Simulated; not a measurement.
# PtLi2, PBE: a self-consistent calculation at fixed positions

Program: an electronic-structure code (development build), plane waves with its own PAW datasets. The cell is strained, with displaced atoms. It was generated, and needn't be a real material.

## Input

Lengths are in Å, energies in eV and positions fractional. Keys for the starting density, mixing and convergence are left out.

```yaml
crystal:
  lattice:
    - [2.214014, 3.773553, -0.020508]
    - [-2.094718, 3.704677, -0.064738]
    - [0.028117, -0.031287, 2.701461]
  atoms:
    - { symbol: Pt, position: [0.007377, 0.977224, 0.892598] }
    - { symbol: Li, position: [0.283491, 0.388162, 0.49338] }
    - { symbol: Li, position: [0.720792, 0.638497, 0.475661] }
kpoints:
  mp_grid: { grid: [5, 5, 7], shift: [0.5, 0.0, 0.5] }
magnetization:
  spin_polarized: false
scf:
  occupations: { method: fermi_dirac }
  lower_state_search: "off"
hamiltonian:
  pseudopotentials: { kind: paw }
  xc: pbe
basis:
  ecutwfc: 420
```

## Result

- Free energy: -12933.7235 eV per cell, -4311.2412 eV per atom (its zero depends on the PAW datasets)
- Energy extrapolated to zero smearing: -12933.7146 eV per cell
- Valence electrons: 24
- k-points at the start of the run: 88
- Spin: not polarised

Electrons near each atom are the smooth valence density's integral over a sphere (radii in Å: Pt 1.40, Li 1.40). The spheres may overlap, only waves up to 11 Å⁻¹ are summed, and the values aren't ionic charges.

| Atom | Electrons |
|---|---|
| Pt 1 | 16.96 |
| Li 2 | 2.97 |
| Li 3 | 2.88 |

Long-wave Fourier components of the smooth valence density, as its integral over the cell times exp(-iG·r), in electrons:

| h k l | d, Å | Re | Im |
|---|---|---|---|
| 1 0 0 | 3.784 | 12.2 | -0.60 |
| 1 1 0 | 3.737 | 10.6 | 1.51 |
| 0 1 0 | 3.680 | 9.75 | 2.11 |
| 0 0 1 | 2.700 | 4.10 | 5.78 |
| 1 1 -1 | 2.214 | 8.16 | -4.48 |
| 0 1 -1 | 2.209 | 8.52 | -4.17 |
| 1 0 1 | 2.205 | 6.81 | 4.47 |
| 1 0 -1 | 2.191 | 5.97 | -4.95 |
| 2 1 0 | 2.187 | 10.2 | 0.06 |
| 1 1 1 | 2.165 | 6.77 | 5.07 |
| 1 -1 0 | 2.153 | 9.56 | -1.17 |
| 0 1 1 | 2.147 | 7.18 | 5.26 |
| 1 2 0 | 2.127 | 9.72 | 1.12 |
| 2 0 0 | 1.892 | 3.01 | -0.46 |

This state isn't known to be the ground state.
